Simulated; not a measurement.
# Sr6Ti6O18, r2SCAN: a self-consistent calculation at fixed positions

Program: an electronic-structure code (development build), plane waves with its own PAW datasets. The cell is a slab in vacuum. It was generated, and needn't be a real material.

## Input

Lengths are in Å, energies in eV and positions fractional. Keys for the starting density, mixing and convergence are left out.

```yaml
crystal:
  lattice:
    - [3.88986, 0.0, 0.0]
    - [-0.137687, 5.465278, 0.0]
    - [0.0, 0.0, 32.470878]
  atoms:
    - { symbol: Sr, position: [0.985033, 0.8729, 0.022779] }
    - { symbol: Sr, position: [0.984709, 0.356392, 0.108242] }
    - { symbol: Sr, position: [0.976302, 0.850026, 0.197003] }
    - { symbol: Sr, position: [0.958075, 0.335632, 0.28149] }
    - { symbol: Sr, position: [0.955007, 0.837486, 0.368866] }
    - { symbol: Sr, position: [0.923651, 0.318871, 0.455636] }
    - { symbol: Ti, position: [0.48431, 0.366673, 0.020835], spin: 1.0 }
    - { symbol: Ti, position: [0.4785, 0.86214, 0.109716], spin: 1.0 }
    - { symbol: Ti, position: [0.471471, 0.355468, 0.195606], spin: 1.0 }
    - { symbol: Ti, position: [0.455612, 0.837186, 0.281157], spin: 1.0 }
    - { symbol: Ti, position: [0.436513, 0.335477, 0.368947], spin: 1.0 }
    - { symbol: Ti, position: [0.42923, 0.812871, 0.455311], spin: 1.0 }
    - { symbol: O, position: [0.499098, 0.122583, 0.065968] }
    - { symbol: O, position: [0.455055, 0.613438, 0.152711] }
    - { symbol: O, position: [0.459483, 0.100142, 0.237569] }
    - { symbol: O, position: [0.45404, 0.588765, 0.32564] }
    - { symbol: O, position: [0.423925, 0.081803, 0.412294] }
    - { symbol: O, position: [0.423295, 0.571321, 0.500798] }
    - { symbol: O, position: [0.992722, 0.373131, 0.01927] }
    - { symbol: O, position: [0.992589, 0.867049, 0.109837] }
    - { symbol: O, position: [0.970329, 0.365588, 0.195082] }
    - { symbol: O, position: [0.967089, 0.848944, 0.280892] }
    - { symbol: O, position: [0.942167, 0.342333, 0.369757] }
    - { symbol: O, position: [0.931246, 0.814431, 0.455816] }
    - { symbol: O, position: [0.506863, 0.620954, 0.063449] }
    - { symbol: O, position: [0.484263, 0.101854, 0.152559] }
    - { symbol: O, position: [0.469745, 0.591045, 0.237528] }
    - { symbol: O, position: [0.469993, 0.081877, 0.32451] }
    - { symbol: O, position: [0.451552, 0.583505, 0.411458] }
    - { symbol: O, position: [0.416767, 0.05194, 0.502074] }
kpoints:
  mp_grid: { grid: [5, 4, 1], shift: [0.0, 0.0, 0.0] }
magnetization:
  spin_polarized: true
scf:
  occupations: { method: fermi_dirac }
hamiltonian:
  pseudopotentials: { kind: paw }
  xc: r2scan
basis:
  ecutwfc: 500
```

## Result

- Free energy: -46636.8093 eV per cell, -1554.5603 eV per atom (its zero depends on the PAW datasets)
- Energy extrapolated to zero smearing: -46636.7505 eV per cell
- Valence electrons: 240
- k-points at the start of the run: 11
- Spin: collinear

Electrons near each atom are the smooth valence density's integral over a sphere (radii in Å: Sr 1.40, Ti 1.40, O 0.95). The spheres may overlap, only waves up to 11 Å⁻¹ are summed, and the values aren't ionic charges. The spin moments are the program's own, from other spheres that don't overlap.

| Atom | Electrons | Spin moment, μB |
|---|---|---|
| Sr 1 | 8.03 | 0.06 |
| Sr 2 | 8.04 | 0.00 |
| Sr 3 | 8.06 | 0.00 |
| Sr 4 | 8.05 | 0.00 |
| Sr 5 | 8.05 | 0.00 |
| Sr 6 | 8.00 | 0.00 |
| Ti 7 | 11.52 | 0.59 |
| Ti 8 | 12.01 | 0.07 |
| Ti 9 | 12.12 | 0.01 |
| Ti 10 | 11.95 | 0.00 |
| Ti 11 | 11.94 | -0.01 |
| Ti 12 | 11.95 | -0.09 |
| O 13 | 5.74 | 0.00 |
| O 14 | 5.77 | 0.00 |
| O 15 | 5.77 | 0.00 |
| O 16 | 5.76 | 0.00 |
| O 17 | 5.75 | 0.00 |
| O 18 | 5.42 | 0.71 |
| O 19 | 5.75 | -0.03 |
| O 20 | 5.78 | -0.01 |
| O 21 | 5.78 | 0.00 |
| O 22 | 5.78 | 0.00 |
| O 23 | 5.78 | 0.00 |
| O 24 | 5.74 | 0.12 |
| O 25 | 5.74 | 0.01 |
| O 26 | 5.78 | 0.00 |
| O 27 | 5.81 | 0.00 |
| O 28 | 5.76 | 0.00 |
| O 29 | 5.79 | 0.03 |
| O 30 | 5.38 | 0.87 |

Long-wave Fourier components of the smooth valence density, as its integral over the cell times exp(-iG·r), in electrons:

| h k l | d, Å | Re | Im |
|---|---|---|---|
| 0 0 1 | 32.471 | -1.62 | -146 |
| 0 0 2 | 16.235 | 8.92 | -0.73 |
| 0 0 3 | 10.824 | -2.10 | -46.2 |
| 0 0 4 | 8.118 | 10.1 | 0.33 |
| 0 0 5 | 6.494 | 0.74 | -27.1 |
| 0 1 0 | 5.465 | -1.54 | 2.04 |
| 0 0 6 | 5.412 | 9.02 | -2.32 |
| 0 1 1 | 5.389 | -2.69 | -8.39 |
| 0 1 -1 | 5.389 | -5.09 | -7.85 |
| 0 1 2 | 5.180 | -0.79 | -0.83 |
| 0 1 -2 | 5.180 | -2.26 | 3.10 |
| 0 1 3 | 4.879 | -4.21 | -12.0 |
| 0 1 -3 | 4.879 | -8.35 | -9.12 |
| 0 0 7 | 4.639 | 0.20 | -17.3 |

This state isn't known to be the ground state.
